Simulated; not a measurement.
# Cl4Bi2Cd2Se2, r2SCAN: a self-consistent calculation at fixed positions

Program: an electronic-structure code (development build), plane waves with its own PAW datasets. The cell is a known structure type with other elements put in, at an estimated volume. It was generated, and needn't be a real material.

## Input

Lengths are in Å, energies in eV and positions fractional. Keys for the starting density, mixing and convergence are left out.

```yaml
crystal:
  lattice:
    - [4.092775, 0.0, 0.0]
    - [2.046387, -7.066246, 0.0]
    - [0.0, 0.0, -9.094597]
  atoms:
    - { symbol: Cl, position: [0.34378, 0.31244, 0.43785] }
    - { symbol: Cl, position: [0.65622, 0.68756, 0.93785] }
    - { symbol: Cl, position: [0.65622, 0.68756, 0.56215] }
    - { symbol: Cl, position: [0.34378, 0.31244, 0.06215] }
    - { symbol: Bi, position: [0.29152, 0.41696, 0.75] }
    - { symbol: Bi, position: [0.70848, 0.58304, 0.25] }
    - { symbol: Cd, position: [0.0, 0.0, 0.5] }
    - { symbol: Cd, position: [0.0, 0.0, 0.0] }
    - { symbol: Se, position: [0.91903, 0.16194, 0.75] }
    - { symbol: Se, position: [0.08097, 0.83806, 0.25] }
kpoints:
  mp_grid: { grid: [5, 3, 2], shift: [0.0, 0.5, 0.5] }
magnetization:
  spin_polarized: false
scf:
  occupations: { method: fermi_dirac }
  lower_state_search: "off"
hamiltonian:
  pseudopotentials: { kind: paw }
  xc: r2scan
basis:
  ecutwfc: 500
```

## Result

- Free energy: -56655.1825 eV per cell, -5665.5183 eV per atom (its zero depends on the PAW datasets)
- Energy extrapolated to zero smearing: -56655.0912 eV per cell
- Valence electrons: 130
- k-points at the start of the run: 8
- Spin: not polarised

Electrons near each atom are the smooth valence density's integral over a sphere (radii in Å: Cl 1.28, Bi 1.40, Cd 1.40, Se 1.40). The spheres may overlap, only waves up to 11 Å⁻¹ are summed, and the values aren't ionic charges.

| Atom | Electrons |
|---|---|
| Cl 1 | 6.18 |
| Cl 2 | 6.18 |
| Cl 3 | 6.18 |
| Cl 4 | 6.18 |
| Bi 5 | 12.62 |
| Bi 6 | 12.62 |
| Cd 7 | 18.66 |
| Cd 8 | 18.66 |
| Se 9 | 15.17 |
| Se 10 | 15.17 |

Long-wave Fourier components of the smooth valence density, as its integral over the cell times exp(-iG·r), in electrons:

| h k l | d, Å | Re | Im |
|---|---|---|---|
| 0 1 0 | 7.066 | 20.2 | 0.00 |
| 0 1 1 | 5.580 | 27.7 | 0.00 |
| 0 1 -1 | 5.580 | -27.7 | 0.00 |
| 0 0 2 | 4.547 | -0.54 | 0.00 |
| 1 0 0 | 3.931 | 37.4 | 0.00 |
| 1 1 0 | 3.931 | 37.4 | 0.00 |
| 0 1 2 | 3.824 | 29.3 | 0.00 |
| 0 1 -2 | 3.824 | 29.3 | 0.00 |
| 1 0 1 | 3.608 | 0.56 | 0.00 |
| 1 0 -1 | 3.608 | -0.56 | 0.00 |
| 1 1 1 | 3.608 | -0.56 | 0.00 |
| 1 1 -1 | 3.608 | 0.56 | 0.00 |
| 0 2 0 | 3.533 | 15.7 | 0.00 |
| 0 2 1 | 3.293 | 10.1 | 0.00 |

This state isn't known to be the ground state.
